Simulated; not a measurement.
# Au5Ba, a composed functional: a self-consistent calculation at fixed positions

Program: an electronic-structure code (development build), plane waves with its own PAW datasets. The cell is a known structure type with other elements put in, at an estimated volume, with no exact symmetry. It was generated, and needn't be a real material.

## Input

Lengths are in Å, energies in eV and positions fractional. Keys for the starting density, mixing and convergence are left out.

```yaml
crystal:
  lattice:
    - [2.69048687, 4.72569732, 0.04213689]
    - [-2.80649352, 4.79267432, -0.08237655]
    - [0.09939113, -0.01854542, 4.39138072]
  atoms:
    - { symbol: Au, position: [0.326459, 0.303784, 0.996723] }
    - { symbol: Au, position: [0.693929, 0.655216, 0.038693] }
    - { symbol: Ba, position: [0.046586, 0.015615, 0.020956] }
    - { symbol: Au, position: [0.514586, 0.465957, 0.521626] }
    - { symbol: Au, position: [0.487424, 0.995362, 0.551795] }
    - { symbol: Au, position: [0.999809, 0.458322, 0.514594] }
kpoints:
  mp_grid: { grid: [4, 4, 4], shift: [0.0, 0.0, 0.0] }
magnetization:
  spin_polarized: false
scf:
  occupations: { method: tetrahedron }
  lower_state_search: "off"
hamiltonian:
  pseudopotentials: { kind: paw }
  xc: { exchange: { rpbe: 0.87, rpw86: 0.13 }, correlation: pbe }
basis:
  ecutwfc: 420
```

## Result

- Free energy: -71824.5189 eV per cell, -11970.7532 eV per atom (its zero depends on the PAW datasets)
- Valence electrons: 105
- k-points at the start of the run: 36
- Spin: not polarised

Electrons near each atom are the smooth valence density's integral over a sphere (radii in Å: Au 1.40, Ba 1.40). The spheres may overlap, only waves up to 11 Å⁻¹ are summed, and the values aren't ionic charges.

| Atom | Electrons |
|---|---|
| Au 1 | 18.25 |
| Au 2 | 18.10 |
| Ba 3 | 7.56 |
| Au 4 | 18.03 |
| Au 5 | 18.20 |
| Au 6 | 18.20 |

Long-wave Fourier components of the smooth valence density, as its integral over the cell times exp(-iG·r), in electrons:

| h k l | d, Å | Re | Im |
|---|---|---|---|
| 0 1 0 | 4.807 | -22.3 | -9.31 |
| 1 1 0 | 4.758 | -28.9 | -7.52 |
| 1 0 0 | 4.707 | -21.9 | -0.77 |
| 0 0 1 | 4.388 | -8.58 | 4.11 |
| 0 1 -1 | 3.313 | 2.10 | 1.08 |
| 1 0 1 | 3.267 | 8.59 | -5.17 |
| 1 1 -1 | 3.238 | 1.74 | 3.09 |
| 1 1 1 | 3.213 | -2.85 | -1.47 |
| 0 1 1 | 3.173 | 8.23 | 5.66 |
| 1 0 -1 | 3.155 | 2.27 | 3.03 |
| 1 2 0 | 2.776 | 11.7 | 3.10 |
| 1 -1 0 | 2.746 | 12.9 | -5.66 |
| 2 1 0 | 2.719 | 12.1 | -2.82 |
| 0 2 0 | 2.403 | 16.9 | 5.79 |

This state isn't known to be the ground state.
